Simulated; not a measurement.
# Pt4W3, a composed functional: a self-consistent calculation at fixed positions

Program: an electronic-structure code (development build), plane waves with its own PAW datasets. The cell is a known structure type with other elements put in, at an estimated volume. It was generated, and needn't be a real material.

## Input

Lengths are in Å, energies in eV and positions fractional. Keys for the starting density, mixing and convergence are left out.

```yaml
crystal:
  lattice:
    - [4.58272, 0.0, 0.0]
    - [0.0, 4.58272, 0.0]
    - [0.0, 0.0, 4.58272]
  atoms:
    - { symbol: Pt, position: [0.5, 0.5, 0.5] }
    - { symbol: Pt, position: [0.5, 0.0, 0.0] }
    - { symbol: Pt, position: [0.0, 0.5, 0.0] }
    - { symbol: Pt, position: [0.0, 0.0, 0.5] }
    - { symbol: W, position: [0.5, 0.5, 0.0] }
    - { symbol: W, position: [0.0, 0.5, 0.5] }
    - { symbol: W, position: [0.5, 0.0, 0.5] }
kpoints:
  mp_grid: { grid: [2, 2, 2], shift: [0, 0, 0] }
magnetization:
  spin_polarized: false
scf:
  occupations: { method: fermi_dirac }
hamiltonian:
  pseudopotentials: { kind: paw }
  xc:
    exchange: pbe
    correlation: pbe
    exx: { coeff: 0.189, omega: 0.195 }
basis:
  ecutwfc: 420
```

## Result

The hybrid ran on the mesh above. Its free energy and density were then corrected to a 4×4×4 mesh, by adding the change that a PBE run showed between the two meshes.

- Free energy: -81235.0548 eV per cell, -11605.0078 eV per atom (its zero depends on the PAW datasets)
- Valence electrons: 114
- k-points at the start of the run: 4
- Spin: not polarised

Electrons near each atom are the smooth valence density's integral over a sphere (radii in Å: Pt 1.40, W 1.40). The spheres may overlap, only waves up to 11 Å⁻¹ are summed, and the values aren't ionic charges.

| Atom | Electrons |
|---|---|
| Pt 1 | 18.78 |
| Pt 2 | 18.10 |
| Pt 3 | 18.10 |
| Pt 4 | 18.10 |
| W 5 | 14.05 |
| W 6 | 14.05 |
| W 7 | 14.05 |

Long-wave Fourier components of the smooth valence density, as its integral over the cell times exp(-iG·r), in electrons:

| h k l | d, Å | Re | Im |
|---|---|---|---|
| 0 0 1 | 4.583 | -10.2 | 0.00 |
| 0 1 0 | 4.583 | -10.2 | 0.00 |
| 1 0 0 | 4.583 | -10.2 | 0.00 |
| 0 1 1 | 3.240 | -7.93 | 0.00 |
| 0 1 -1 | 3.240 | -7.93 | 0.00 |
| 1 0 1 | 3.240 | -7.93 | 0.00 |
| 1 0 -1 | 3.240 | -7.93 | 0.00 |
| 1 1 0 | 3.240 | -7.93 | 0.00 |
| 1 -1 0 | 3.240 | -7.93 | 0.00 |
| 1 1 1 | 2.646 | -19.2 | 0.00 |
| 1 1 -1 | 2.646 | -19.2 | 0.00 |
| 1 -1 1 | 2.646 | -19.2 | 0.00 |
| 1 -1 -1 | 2.646 | -19.2 | 0.00 |
| 0 0 2 | 2.291 | 46.9 | 0.00 |

This state isn't known to be the ground state.
